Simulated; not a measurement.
# F6KTl2Mo, a composed functional: a self-consistent calculation at fixed positions

Program: an electronic-structure code (development build), plane waves with its own PAW datasets. The cell is strained, with displaced atoms. It was generated, and needn't be a real material.

## Input

Lengths are in Å, energies in eV and positions fractional. Keys for the starting density, mixing and convergence are left out.

```yaml
crystal:
  lattice:
    - [-0.210207, 4.543509, 4.385303]
    - [4.553145, -0.072234, 4.247331]
    - [4.483427, 4.335819, -0.002517]
  atoms:
    - { symbol: F, position: [0.771871, 0.244616, 0.234748] }
    - { symbol: F, position: [0.23686, 0.771989, 0.22551] }
    - { symbol: F, position: [0.235853, 0.764249, 0.770375] }
    - { symbol: F, position: [0.793406, 0.218764, 0.745433] }
    - { symbol: F, position: [0.221691, 0.212815, 0.755464] }
    - { symbol: F, position: [0.767458, 0.76748, 0.206435] }
    - { symbol: K, position: [0.487751, 0.524747, 0.488456] }
    - { symbol: Tl, position: [0.231521, 0.245419, 0.271881] }
    - { symbol: Tl, position: [0.745298, 0.749467, 0.731946] }
    - { symbol: Mo, position: [0.998001, 0.002311, 0.006843] }
kpoints:
  mp_grid: { grid: [4, 4, 4], shift: [0.0, 0.0, 0.5] }
magnetization:
  spin_polarized: false
scf:
  occupations: { method: fermi_dirac, width: 0.0291 }
  lower_state_search: "off"
hamiltonian:
  pseudopotentials: { kind: paw }
  xc: { exchange: r2scan, correlation: pbe }
basis:
  ecutwfc: 500
```

## Result

- Free energy: -34285.7551 eV per cell, -3428.5755 eV per atom (its zero depends on the PAW datasets)
- Energy extrapolated to zero smearing: -34285.7348 eV per cell
- Valence electrons: 91
- k-points at the start of the run: 32
- Spin: not polarised

Electrons near each atom are the smooth valence density's integral over a sphere (radii in Å: F 0.96, K 1.40, Tl 1.40, Mo 1.40). The spheres may overlap, only waves up to 11 Å⁻¹ are summed, and the values aren't ionic charges.

| Atom | Electrons |
|---|---|
| F 1 | 6.72 |
| F 2 | 6.76 |
| F 3 | 6.72 |
| F 4 | 6.74 |
| F 5 | 6.80 |
| F 6 | 6.77 |
| K 7 | 8.02 |
| Tl 8 | 11.08 |
| Tl 9 | 11.07 |
| Mo 10 | 12.80 |

Long-wave Fourier components of the smooth valence density, as its integral over the cell times exp(-iG·r), in electrons:

| h k l | d, Å | Re | Im |
|---|---|---|---|
| 1 0 0 | 5.368 | 10.5 | -0.50 |
| 0 1 0 | 5.148 | 9.36 | 1.12 |
| 1 1 1 | 5.054 | 8.93 | 0.12 |
| 0 0 1 | 5.053 | 5.57 | -0.68 |
| 0 1 1 | 4.615 | 10.6 | 3.15 |
| 1 0 1 | 4.468 | 11.1 | 1.02 |
| 1 1 0 | 4.315 | 11.8 | -4.80 |
| 1 -1 0 | 3.312 | 18.1 | 3.35 |
| 1 0 -1 | 3.200 | 17.2 | 0.60 |
| 2 1 1 | 3.150 | 17.6 | -0.69 |
| 1 1 2 | 3.117 | 15.6 | 3.95 |
| 1 2 1 | 3.106 | 17.2 | -1.21 |
| 0 1 -1 | 3.059 | 16.6 | 0.61 |
| 1 -1 -1 | 2.838 | 1.50 | -1.27 |

This state isn't known to be the ground state.
